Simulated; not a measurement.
# CdRu2Cl2, PBE with spin-orbit coupling: a self-consistent calculation at fixed positions

Program: an electronic-structure code (development build), plane waves with its own PAW datasets. The cell is a known structure type with other elements put in, at an estimated volume. It was generated, and needn't be a real material.

## Input

Lengths are in Å, energies in eV and positions fractional. Keys for the starting density, mixing and convergence are left out.

```yaml
crystal:
  lattice:
    - [-4.226798, 0.0, 0.0]
    - [0.0, -4.375196, 4.375196]
    - [0.0, 4.375196, 4.375196]
  atoms:
    - { symbol: Cd, position: [0.0, 0.0, 0.0] }
    - { symbol: Ru, position: [0.0, 0.75, 0.25] }
    - { symbol: Ru, position: [0.0, 0.25, 0.75] }
    - { symbol: Cl, position: [0.5, 0.233, 0.233] }
    - { symbol: Cl, position: [0.5, 0.767, 0.767] }
kpoints:
  mp_grid: { grid: [4, 3, 3], shift: [0.0, 0.5, 0.5] }
magnetization:
  noncollinear: true
  spin_orbit: true
scf:
  occupations: { method: cold, width: 0.1278 }
hamiltonian:
  pseudopotentials: { kind: paw_fr }
  xc: pbe
basis:
  ecutwfc: 420
```

## Result

- Free energy: -22164.0889 eV per cell, -4432.8178 eV per atom (its zero depends on the PAW datasets)
- Energy extrapolated to zero smearing: -22164.0716 eV per cell
- Valence electrons: 66
- k-points at the start of the run: 12
- Spin: spinor wavefunctions, with every site's spin moment under 0.01 μB

Electrons near each atom are the smooth valence density's integral over a sphere (radii in Å: Cd 1.40, Ru 1.40, Cl 1.28). The spheres may overlap, only waves up to 11 Å⁻¹ are summed, and the values aren't ionic charges.

| Atom | Electrons |
|---|---|
| Cd 1 | 19.43 |
| Ru 2 | 14.83 |
| Ru 3 | 14.83 |
| Cl 4 | 6.06 |
| Cl 5 | 6.06 |

Long-wave Fourier components of the smooth valence density, as its integral over the cell times exp(-iG·r), in electrons:

| h k l | d, Å | Re | Im |
|---|---|---|---|
| 0 0 1 | 6.188 | 19.3 | 0.00 |
| 0 1 0 | 6.188 | 19.3 | 0.00 |
| 0 1 1 | 4.375 | 30.9 | 0.00 |
| 0 1 -1 | 4.375 | 1.92 | 0.00 |
| 1 0 0 | 4.227 | 30.3 | 0.00 |
| 1 0 1 | 3.490 | 13.9 | 0.00 |
| 1 0 -1 | 3.490 | 13.9 | 0.00 |
| 1 1 0 | 3.490 | 13.9 | 0.00 |
| 1 -1 0 | 3.490 | 13.9 | 0.00 |
| 0 0 2 | 3.094 | -13.3 | 0.00 |
| 0 2 0 | 3.094 | -13.3 | 0.00 |
| 1 1 1 | 3.040 | 40.2 | 0.00 |
| 1 1 -1 | 3.040 | -13.1 | 0.00 |
| 1 -1 1 | 3.040 | -13.1 | 0.00 |

A later search on this cell and these settings reached a state 286 meV per atom lower, so the state above isn't the ground state.
